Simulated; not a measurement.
# Y3Ga3Mg3, r2SCAN0: a self-consistent calculation at fixed positions

Program: an electronic-structure code (development build), plane waves with its own PAW datasets. The cell is strained, with displaced atoms. It was generated, and needn't be a real material.

## Input

Lengths are in Å, energies in eV and positions fractional. Keys for the starting density, mixing and convergence are left out.

```yaml
crystal:
  lattice:
    - [3.670614, 6.358862, 0.008809]
    - [-3.661921, 6.353843, -0.001914]
    - [0.006521, 0.002421, 4.463738]
  atoms:
    - { symbol: "Y", position: [0.591143, 0.419709, 0.499612] }
    - { symbol: "Y", position: [0.41276, 0.000226, 0.517679] }
    - { symbol: "Y", position: [0.001882, 0.564691, 0.502393] }
    - { symbol: Ga, position: [0.352151, 0.321454, 0.006004] }
    - { symbol: Ga, position: [0.659218, 0.675332, 0.996978] }
    - { symbol: Ga, position: [0.997465, 0.009424, 0.497325] }
    - { symbol: Mg, position: [0.239046, 0.757236, 0.024859] }
    - { symbol: Mg, position: [0.751559, 0.004694, 0.004827] }
    - { symbol: Mg, position: [0.995911, 0.241946, 0.994932] }
kpoints:
  mp_grid: { grid: [2, 2, 2], shift: [0, 0, 0] }
magnetization:
  spin_polarized: false
scf:
  occupations: { method: fermi_dirac }
hamiltonian:
  pseudopotentials: { kind: paw }
  xc: r2scan0
basis:
  ecutwfc: 500
```

## Result

The hybrid ran on the mesh above. Its free energy and density were then corrected to a 3×3×4 mesh, by adding the change that an r2SCAN run showed between the two meshes.

- Free energy: -28728.9962 eV per cell, -3192.1107 eV per atom (its zero depends on the PAW datasets)
- Valence electrons: 102
- k-points at the start of the run: 8
- Spin: not polarised

Electrons near each atom are the smooth valence density's integral over a sphere (radii in Å: Y 1.40, Ga 1.40, Mg 1.40). The spheres may overlap, only waves up to 11 Å⁻¹ are summed, and the values aren't ionic charges.

| Atom | Electrons |
|---|---|
| Y 1 | 8.75 |
| Y 2 | 8.75 |
| Y 3 | 8.72 |
| Ga 4 | 12.09 |
| Ga 5 | 12.09 |
| Ga 6 | 12.09 |
| Mg 7 | 8.95 |
| Mg 8 | 8.98 |
| Mg 9 | 8.99 |

Long-wave Fourier components of the smooth valence density, as the integral over the cell of the density times exp(-iG·r), in electrons:

| h k l | d, Å | Re | Im |
|---|---|---|---|
| 1 1 0 | 6.356 | 3.48 | -1.64 |
| 1 0 0 | 6.355 | 1.79 | 1.02 |
| 0 1 0 | 6.348 | 4.06 | -1.91 |
| 0 0 1 | 4.464 | 13.4 | -0.74 |
| 2 1 0 | 3.671 | 16.2 | -4.42 |
| 1 2 0 | 3.667 | 16.5 | 2.42 |
| 1 -1 0 | 3.666 | 14.3 | 3.03 |
| 1 0 1 | 3.658 | -10.0 | 0.09 |
| 1 1 1 | 3.655 | -5.23 | 0.02 |
| 0 1 -1 | 3.655 | -6.42 | 0.52 |
| 1 1 -1 | 3.651 | -7.89 | 4.01 |
| 0 1 1 | 3.648 | -4.68 | 1.05 |
| 1 0 -1 | 3.647 | -7.85 | 0.85 |
| 2 2 0 | 3.178 | 3.81 | -0.43 |

This state isn't known to be the ground state.
